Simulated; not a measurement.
# NdMg, a composed functional +U: a self-consistent calculation at fixed positions

Program: an electronic-structure code (development build), plane waves with its own PAW datasets. The cell is a slab in vacuum. It was generated, and needn't be a real material.

## Input

Lengths are in Å, energies in eV and positions fractional. Keys for the starting density, mixing and convergence are left out.

```yaml
crystal:
  lattice:
    - [3.815624, 0.0, 0.0]
    - [-0.118996, 5.474732, 0.0]
    - [0.0, 0.0, 15.393731]
  atoms:
    - { symbol: Nd, position: [0.479229, 0.239166, 0.104919], spin: 3.0 }
    - { symbol: Mg, position: [0.01518, 0.737443, 0.078364] }
kpoints:
  mp_grid: { grid: [5, 4, 1], shift: [0.0, 0.5, 0.0] }
magnetization:
  spin_polarized: true
scf:
  occupations: { method: fermi_dirac }
hamiltonian:
  pseudopotentials: { kind: paw }
  xc: { exchange: { slater: 0.33, rpw86: 0.67 }, correlation: pbesol }
  hubbard:
    projectors: all-electron-ortho-atomic
    sites: [{ species: Nd, l: f, u_eff: 7.17 }]
basis:
  ecutwfc: 420
```

## Result

- Free energy: -9216.3179 eV per cell, -4608.1590 eV per atom (its zero depends on the PAW datasets)
- Energy extrapolated to zero smearing: -9216.2662 eV per cell
- Valence electrons: 24
- k-points at the start of the run: 10
- Spin: collinear
- Total spin moment of the cell: about 5.0 μB

Electrons near each atom are the smooth valence density's integral over a sphere (radii in Å: Nd 1.40, Mg 1.40). The spheres may overlap, only waves up to 11 Å⁻¹ are summed, and the values aren't ionic charges. The spin moments are the program's own, from other spheres that don't overlap.

| Atom | Electrons | Spin moment, μB |
|---|---|---|
| Nd 1 | 11.67 | 4.06 |
| Mg 2 | 8.85 | 0.12 |

Eigenvalues of the Hubbard occupation matrices (spin up; spin down):

- Nd 1 4f: 0.00 0.00 0.00 0.98 0.99 0.99 0.99; 0.00 0.00 0.00 0.00 0.00 0.00 0.00

Long-wave Fourier components of the smooth valence density, as the integral over the cell of the density times exp(-iG·r), in electrons:

| h k l | d, Å | Re | Im |
|---|---|---|---|
| 0 0 1 | 15.394 | 19.3 | -12.9 |
| 0 0 2 | 7.697 | 8.22 | -19.6 |
| 0 1 0 | 5.475 | 0.03 | -1.89 |
| 0 1 1 | 5.158 | -2.29 | -0.75 |
| 0 1 -1 | 5.158 | 2.21 | -0.53 |
| 0 0 3 | 5.131 | -3.39 | -18.3 |
| 0 1 2 | 4.461 | -2.64 | 2.00 |
| 0 1 -2 | 4.461 | 2.25 | 2.18 |
| 0 0 4 | 3.848 | -10.9 | -11.6 |
| 1 0 0 | 3.815 | -0.57 | -1.83 |
| 0 1 3 | 3.744 | -0.44 | 4.14 |
| 0 1 -3 | 3.744 | -0.13 | 3.99 |
| 1 0 1 | 3.703 | -0.69 | -0.14 |
| 1 0 -1 | 3.703 | 1.31 | -2.85 |

This state isn't known to be the ground state. An open f shell has many self-consistent states, and a run often ends in a higher one.
